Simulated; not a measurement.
# SiH4, BLYP: a self-consistent calculation at fixed positions

Program: an electronic-structure code (development build), plane waves with its own PAW datasets. The system is an isolated atom, molecule or cluster in a periodic box.

## Input

Lengths are in Å, energies in eV and positions fractional. Keys for the starting density, mixing and convergence are left out.

```yaml
crystal:
  lattice:
    - [11.606024, 0.0, 0.0]
    - [0.0, 11.840769, 0.0]
    - [0.0, 0.0, 11.792332]
  atoms:
    - { symbol: Si, position: [0.488126584, 0.486497868, 0.507381137] }
    - { symbol: H, position: [0.52113485, 0.590176058, 0.561415557] }
    - { symbol: H, position: [0.421372352, 0.42837757, 0.588492682] }
    - { symbol: H, position: [0.418113096, 0.510461966, 0.411507318] }
    - { symbol: H, position: [0.581886904, 0.409823942, 0.482456633] }
kpoints:
  mp_grid: { grid: [1, 1, 1], shift: [0.0, 0.0, 0.0] }
magnetization:
  spin_polarized: false
scf:
  occupations: { method: fermi_dirac }
  lower_state_search: "off"
hamiltonian:
  pseudopotentials: { kind: paw }
  xc: blyp
basis:
  ecutwfc: 420
```

## Result

- Free energy: -703.2777 eV per cell, -140.6555 eV per atom (its zero depends on the PAW datasets)
- Energy extrapolated to zero smearing: -703.2777 eV per cell
- Valence electrons: 8
- k-points at the start of the run: 1
- Spin: not polarised

Electrons near each atom are the smooth valence density's integral over a sphere (radii in Å: Si 1.40, H 0.66). The spheres may overlap, only waves up to 11 Å⁻¹ are summed, and the values aren't ionic charges.

| Atom | Electrons |
|---|---|
| Si 1 | 4.24 |
| H 2 | 0.76 |
| H 3 | 0.78 |
| H 4 | 0.77 |
| H 5 | 0.75 |

Long-wave Fourier components of the smooth valence density, as its integral over the cell times exp(-iG·r), in electrons:

| h k l | d, Å | Re | Im |
|---|---|---|---|
| 0 1 0 | 11.841 | -7.15 | -0.68 |
| 0 0 1 | 11.792 | -7.19 | 0.45 |
| 1 0 0 | 11.606 | -7.17 | -0.62 |
| 0 1 1 | 8.355 | 6.45 | 0.30 |
| 0 1 -1 | 8.355 | 6.41 | 0.96 |
| 1 1 0 | 8.288 | 6.41 | 1.17 |
| 1 -1 0 | 8.288 | 6.42 | 0.11 |
| 1 0 1 | 8.272 | 6.46 | 0.01 |
| 1 0 -1 | 8.272 | 6.45 | 0.89 |
| 1 1 1 | 6.781 | -5.77 | -0.83 |
| 1 1 -1 | 6.781 | -5.81 | -1.12 |
| 1 -1 1 | 6.781 | -5.74 | 0.53 |
| 1 -1 -1 | 6.781 | -5.76 | -0.51 |
| 0 2 0 | 5.920 | 5.04 | 1.10 |

This state isn't known to be the ground state.
